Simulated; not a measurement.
# Pb2Cl2F2Na2N4P2, PBE: a self-consistent calculation at fixed positions

Program: an electronic-structure code (development build), plane waves with its own PAW datasets. The cell is a stack of two films. It was generated, and needn't be a real material.

## Input

Lengths are in Å, energies in eV and positions fractional. Keys for the starting density, mixing and convergence are left out.

```yaml
crystal:
  lattice:
    - [4.55646, -0.009784, 0.075892]
    - [-0.015409, 7.209387, 0.062149]
    - [0.114572, 0.059572, 7.347725]
  atoms:
    - { symbol: Pb, position: [0.307737, 0.404028, 0.13857] }
    - { symbol: Pb, position: [0.811945, 0.988939, 0.416406] }
    - { symbol: Cl, position: [0.302413, 0.860082, 0.133464] }
    - { symbol: Cl, position: [0.807471, 0.551597, 0.412398] }
    - { symbol: F, position: [0.311761, 0.211849, 0.412375] }
    - { symbol: F, position: [0.809694, 0.201935, 0.140708] }
    - { symbol: Na, position: [0.314695, 0.602731, 0.830417] }
    - { symbol: Na, position: [0.816672, 0.352925, 0.825347] }
    - { symbol: "N", position: [0.873443, 0.672649, 0.679087] }
    - { symbol: "N", position: [0.497222, 0.919465, 0.777607] }
    - { symbol: "N", position: [0.008897, 0.045991, 0.777523] }
    - { symbol: "N", position: [0.37177, 0.295838, 0.678403] }
    - { symbol: P, position: [0.310869, 0.099861, 0.828508] }
    - { symbol: P, position: [0.818626, 0.849823, 0.831616] }
kpoints:
  mp_grid: { grid: [4, 3, 3], shift: [0.5, 0.0, 0.5] }
magnetization:
  spin_polarized: false
scf:
  occupations: { method: fermi_dirac }
  lower_state_search: "off"
hamiltonian:
  pseudopotentials: { kind: paw }
  xc: pbe
basis:
  ecutwfc: 420
```

## Result

- Free energy: -33606.6796 eV per cell, -2400.4771 eV per atom (its zero depends on the PAW datasets)
- Energy extrapolated to zero smearing: -33606.6508 eV per cell
- Valence electrons: 104
- k-points at the start of the run: 18
- Spin: not polarised

Electrons near each atom are the smooth valence density's integral over a sphere (radii in Å: Pb 1.40, Cl 1.28, F 0.96, Na 1.40, N 1.02, P 1.39). The spheres may overlap, only waves up to 11 Å⁻¹ are summed, and the values aren't ionic charges.

| Atom | Electrons |
|---|---|
| Pb 1 | 11.76 |
| Pb 2 | 11.65 |
| Cl 3 | 6.17 |
| Cl 4 | 6.11 |
| F 5 | 6.60 |
| F 6 | 6.64 |
| Na 7 | 8.49 |
| Na 8 | 8.43 |
| N 9 | 4.75 |
| N 10 | 5.35 |
| N 11 | 5.42 |
| N 12 | 4.61 |
| P 13 | 7.08 |
| P 14 | 6.45 |

Long-wave Fourier components of the smooth valence density, as its integral over the cell times exp(-iG·r), in electrons:

| h k l | d, Å | Re | Im |
|---|---|---|---|
| 0 0 1 | 7.344 | 3.93 | 7.78 |
| 0 1 0 | 7.209 | 2.90 | -12.4 |
| 0 1 1 | 5.188 | -16.2 | -2.99 |
| 0 1 -1 | 5.102 | -0.14 | -0.24 |
| 1 0 0 | 4.555 | 0.59 | -0.62 |
| 1 0 1 | 3.928 | -5.73 | -10.8 |
| 1 -1 0 | 3.859 | 6.48 | 8.10 |
| 1 1 0 | 3.842 | 1.40 | 9.81 |
| 1 0 -1 | 3.816 | -2.52 | -11.9 |
| 0 0 2 | 3.672 | -17.2 | 10.3 |
| 0 2 0 | 3.604 | 3.98 | 4.93 |
| 1 1 1 | 3.456 | 21.3 | -5.70 |
| 1 -1 1 | 3.442 | -8.40 | 4.85 |
| 1 -1 -1 | 3.390 | -16.6 | 12.8 |

This state isn't known to be the ground state.
